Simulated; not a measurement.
# Ni4Si2O8, a composed functional: a self-consistent calculation at fixed positions

Program: an electronic-structure code (development build), plane waves with its own PAW datasets. The cell matches entry 1529933 of the Crystallography Open Database, at 1.019 times its volume per atom.

## Input

Lengths are in Å, energies in eV and positions fractional. Keys for the starting density, mixing and convergence are left out.

```yaml
crystal:
  lattice:
    - [0.0, 4.01664774, 4.01664774]
    - [4.01664774, 0.0, 4.01664774]
    - [4.01664774, 4.01664774, 0.0]
  atoms:
    - { symbol: Ni, position: [0.5, 0.5, 0.5] }
    - { symbol: Ni, position: [0.0, 0.5, 0.5] }
    - { symbol: Ni, position: [0.5, 0.5, 0.0] }
    - { symbol: Ni, position: [0.5, 0.0, 0.5] }
    - { symbol: Si, position: [0.125, 0.125, 0.125] }
    - { symbol: Si, position: [0.875, 0.875, 0.875] }
    - { symbol: O, position: [0.2434, 0.2434, 0.2434] }
    - { symbol: O, position: [0.2302, 0.7566, 0.7566] }
    - { symbol: O, position: [0.2434, 0.2434, 0.7698] }
    - { symbol: O, position: [0.7566, 0.2302, 0.7566] }
    - { symbol: O, position: [0.7698, 0.2434, 0.2434] }
    - { symbol: O, position: [0.7566, 0.7566, 0.7566] }
    - { symbol: O, position: [0.2434, 0.7698, 0.2434] }
    - { symbol: O, position: [0.7566, 0.7566, 0.2302] }
kpoints:
  mp_grid: { grid: [4, 4, 4], shift: [0.0, 0.0, 0.0] }
magnetization:
  spin_polarized: false
scf:
  occupations: { method: fermi_dirac }
  lower_state_search: "off"
hamiltonian:
  pseudopotentials: { kind: paw }
  xc: { exchange: r2scan, correlation: pbe }
basis:
  ecutwfc: 500
```

## Result

- Free energy: -29206.7067 eV per cell, -2086.1933 eV per atom (its zero depends on the PAW datasets)
- Energy extrapolated to zero smearing: -29206.3643 eV per cell
- Valence electrons: 128
- k-points at the start of the run: 8
- Spin: not polarised

Electrons near each atom are the smooth valence density's integral over a sphere (radii in Å: Ni 1.38, Si 1.40, O 0.95). The spheres may overlap, only waves up to 11 Å⁻¹ are summed, and the values aren't ionic charges.

| Atom | Electrons |
|---|---|
| Ni 1 | 17.72 |
| Ni 2 | 17.72 |
| Ni 3 | 17.72 |
| Ni 4 | 17.72 |
| Si 5 | 6.85 |
| Si 6 | 6.85 |
| O 7 | 5.88 |
| O 8 | 5.88 |
| O 9 | 5.88 |
| O 10 | 5.88 |
| O 11 | 5.88 |
| O 12 | 5.88 |
| O 13 | 5.88 |
| O 14 | 5.88 |

Long-wave Fourier components of the smooth valence density, as its integral over the cell times exp(-iG·r), in electrons:

| h k l | d, Å | Re | Im |
|---|---|---|---|
| 0 0 1 | 4.638 | -25.7 | 0.00 |
| 0 1 0 | 4.638 | -25.7 | 0.00 |
| 1 0 0 | 4.638 | -25.7 | 0.00 |
| 1 1 1 | 4.638 | 25.7 | 0.00 |
| 1 2 1 | 2.840 | -1.68 | 0.00 |
| 2 1 1 | 2.840 | -1.68 | 0.00 |
| 0 1 -1 | 2.840 | 1.68 | 0.00 |
| 1 0 -1 | 2.840 | 1.68 | 0.00 |
| 1 1 2 | 2.840 | -1.68 | 0.00 |
| 1 -1 0 | 2.840 | 1.68 | 0.00 |
| 0 1 2 | 2.422 | -25.4 | 0.00 |
| 0 2 1 | 2.422 | -25.4 | 0.00 |
| 1 0 2 | 2.422 | -25.4 | 0.00 |
| 1 1 -1 | 2.422 | 25.4 | 0.00 |

This state isn't known to be the ground state.
